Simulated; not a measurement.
# C, r2SCAN: a self-consistent calculation at fixed positions

Program: an electronic-structure code (development build), plane waves with its own PAW datasets. The system is an isolated atom, molecule or cluster in a periodic box.

## Input

Lengths are in Å, energies in eV and positions fractional. Keys for the starting density, mixing and convergence are left out.

```yaml
crystal:
  lattice:
    - [9.412955, 0.0, 0.0]
    - [0.0, 9.8621, 0.0]
    - [0.0, 0.0, 11.056939]
  atoms:
    - { symbol: C, position: [0.795614, 0.228043, 0.324018] }
kpoints:
  mp_grid: { grid: [1, 1, 1], shift: [0.0, 0.0, 0.0] }
magnetization:
  spin_polarized: false
scf:
  occupations: { method: cold, width: 0.0294 }
  lower_state_search: "off"
hamiltonian:
  pseudopotentials: { kind: paw }
  xc: r2scan
basis:
  ecutwfc: 500
```

## Result

- Free energy: -241.8776 eV per cell, -241.8776 eV per atom (its zero depends on the PAW datasets)
- Energy extrapolated to zero smearing: -241.8677 eV per cell
- Valence electrons: 4
- k-points at the start of the run: 1
- Spin: not polarised

Electrons near each atom are the smooth valence density's integral over a sphere (radii in Å: C 1.06). The spheres may overlap, only waves up to 11 Å⁻¹ are summed, and the values aren't ionic charges.

| Atom | Electrons |
|---|---|
| C 1 | 2.85 |

Long-wave Fourier components of the smooth valence density, as its integral over the cell times exp(-iG·r), in electrons:

| h k l | d, Å | Re | Im |
|---|---|---|---|
| 0 0 1 | 11.057 | -1.70 | -3.39 |
| 0 1 0 | 9.862 | 0.51 | -3.70 |
| 1 0 0 | 9.413 | 1.05 | 3.57 |
| 0 1 1 | 7.360 | -3.36 | 1.14 |
| 0 1 -1 | 7.360 | 2.92 | 2.01 |
| 1 0 1 | 7.167 | 2.58 | -2.41 |
| 1 0 -1 | 7.167 | -3.47 | -0.63 |
| 1 1 0 | 6.809 | 3.44 | -0.52 |
| 1 -1 0 | 6.809 | -3.17 | 1.43 |
| 1 1 1 | 5.798 | -1.91 | -2.70 |
| 1 1 -1 | 5.798 | -1.03 | 3.14 |
| 1 -1 1 | 5.798 | 2.57 | 2.08 |
| 1 -1 -1 | 5.798 | 0.13 | -3.31 |
| 0 0 2 | 5.529 | -1.94 | 2.60 |

A later search on this cell and these settings reached a state 20 meV per atom lower, so the state above isn't the ground state.
